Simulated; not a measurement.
# Zn2Ce2, PBE +U: a self-consistent calculation at fixed positions

Program: an electronic-structure code (development build), plane waves with its own PAW datasets. The cell matches entry 1524573 of the Crystallography Open Database, at 1.023 times its volume per atom.

## Input

Lengths are in Å, energies in eV and positions fractional. Keys for the starting density, mixing and convergence are left out.

```yaml
crystal:
  lattice:
    - [3.72502133, 0.0, 0.0]
    - [0.0, 7.45004266, 0.0]
    - [0.0, 0.0, 3.72502133]
  atoms:
    - { symbol: Zn, position: [0.5, 0.25, 0.5] }
    - { symbol: Zn, position: [0.5, 0.75, 0.5] }
    - { symbol: Ce, position: [0.0, 0.0, 0.0] }
    - { symbol: Ce, position: [0.0, 0.5, 0.0] }
kpoints:
  mp_grid: { grid: [5, 3, 5], shift: [0.0, 0.0, 0.0] }
magnetization:
  spin_polarized: true
scf:
  occupations: { method: fermi_dirac }
hamiltonian:
  pseudopotentials: { kind: paw }
  xc: pbe
  hubbard: { projectors: atomic, sites: [{ species: Ce, l: f, u_eff: 5.8 }] }
basis:
  ecutwfc: 420
```

## Result

- Free energy: -19788.8488 eV per cell, -4947.2122 eV per atom (its zero depends on the PAW datasets)
- Energy extrapolated to zero smearing: -19788.7840 eV per cell
- Valence electrons: 48
- k-points at the start of the run: 12
- Spin: collinear
- Total spin moment of the cell: about 2.2 μB

Electrons near each atom are the smooth valence density's integral over a sphere (radii in Å: Zn 1.40, Ce 1.40). The spheres may overlap, only waves up to 11 Å⁻¹ are summed, and the values aren't ionic charges. The spin moments are the program's own, from other spheres that don't overlap.

| Atom | Electrons | Spin moment, μB |
|---|---|---|
| Zn 1 | 11.20 | 0.02 |
| Zn 2 | 11.20 | 0.02 |
| Ce 3 | 9.34 | 1.02 |
| Ce 4 | 9.34 | 1.02 |

Long-wave Fourier components of the smooth valence density, as its integral over the cell times exp(-iG·r), in electrons:

| h k l | d, Å | Re | Im |
|---|---|---|---|
| 0 0 1 | 3.725 | -6.45 | 0.00 |
| 0 2 0 | 3.725 | -6.44 | 0.00 |
| 1 0 0 | 3.725 | -6.45 | 0.00 |
| 0 2 1 | 2.634 | 22.6 | 0.00 |
| 0 2 -1 | 2.634 | 22.6 | 0.00 |
| 1 0 1 | 2.634 | 22.6 | 0.00 |
| 1 0 -1 | 2.634 | 22.6 | 0.00 |
| 1 2 0 | 2.634 | 22.6 | 0.00 |
| 1 -2 0 | 2.634 | 22.6 | 0.00 |
| 1 2 1 | 2.151 | -9.13 | 0.00 |
| 1 2 -1 | 2.151 | -9.13 | 0.00 |
| 1 -2 1 | 2.151 | -9.13 | 0.00 |
| 1 -2 -1 | 2.151 | -9.13 | 0.00 |
| 0 0 2 | 1.863 | 14.1 | 0.00 |

This state isn't known to be the ground state. An open f shell has many self-consistent states, and a run often ends in a higher one.
